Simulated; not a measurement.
# O2NaCu, HSE06: a self-consistent calculation at fixed positions

Program: an electronic-structure code (development build), plane waves with its own PAW datasets. The cell is strained, with displaced atoms. It was generated, and needn't be a real material.

## Input

Lengths are in Å, energies in eV and positions fractional. Keys for the starting density, mixing and convergence are left out.

```yaml
crystal:
  lattice:
    - [2.717915, -0.005686, 0.002747]
    - [1.347747, 5.196289, -0.010194]
    - [1.360739, -0.043114, 3.154151]
  atoms:
    - { symbol: O, position: [0.435792, 0.226261, 0.916159], spin: 0.0 }
    - { symbol: O, position: [0.56673, 0.761728, 0.099683], spin: 0.0 }
    - { symbol: Na, position: [0.999122, 0.494505, 0.51778], spin: 0.0 }
    - { symbol: Cu, position: [0.998715, 0.997286, 0.00696], spin: 1.0 }
kpoints:
  mp_grid: { grid: [5, 2, 3], shift: [0, 0, 0] }
magnetization:
  spin_polarized: true
scf:
  occupations: { method: cold, width: 0.1414 }
hamiltonian:
  pseudopotentials: { kind: paw }
  xc: hse06
basis:
  ecutwfc: 420
```

## Result

The hybrid ran on the mesh above. Its free energy and density were then corrected to a 7×4×6 mesh, by adding the change that a PBE run showed between the two meshes.

- Free energy: -9243.8208 eV per cell, -2310.9552 eV per atom (its zero depends on the PAW datasets)
- Valence electrons: 40
- k-points at the start of the run: 16
- Spin: collinear, with every site's spin moment under 0.01 μB

Electrons near each atom are the smooth valence density's integral over a sphere (radii in Å: O 0.95, Na 1.40, Cu 1.40). The spheres may overlap, only waves up to 11 Å⁻¹ are summed, and the values aren't ionic charges.

| Atom | Electrons |
|---|---|
| O 1 | 5.69 |
| O 2 | 5.67 |
| Na 3 | 8.51 |
| Cu 4 | 19.76 |

Long-wave Fourier components of the smooth valence density, as its integral over the cell times exp(-iG·r), in electrons:

| h k l | d, Å | Re | Im |
|---|---|---|---|
| 0 1 0 | 5.199 | 10.3 | 0.07 |
| 0 0 1 | 3.153 | 15.6 | -0.26 |
| 0 1 -1 | 2.714 | 16.2 | 1.43 |
| 0 1 1 | 2.678 | 25.1 | -0.92 |
| 0 2 0 | 2.599 | 11.7 | 0.29 |
| 1 0 1 | 2.434 | 2.71 | 0.42 |
| 1 1 0 | 2.427 | 3.07 | -0.03 |
| 1 0 0 | 2.425 | 12.0 | 0.19 |
| 1 1 1 | 2.423 | 12.2 | -0.54 |
| 1 -1 1 | 2.036 | 21.7 | -1.83 |
| 1 2 0 | 2.027 | 21.9 | 1.23 |
| 1 -1 0 | 2.023 | 7.91 | -0.04 |
| 0 2 -1 | 2.021 | 0.48 | -0.79 |
| 1 2 1 | 2.017 | 8.23 | 0.22 |

This state isn't known to be the ground state.
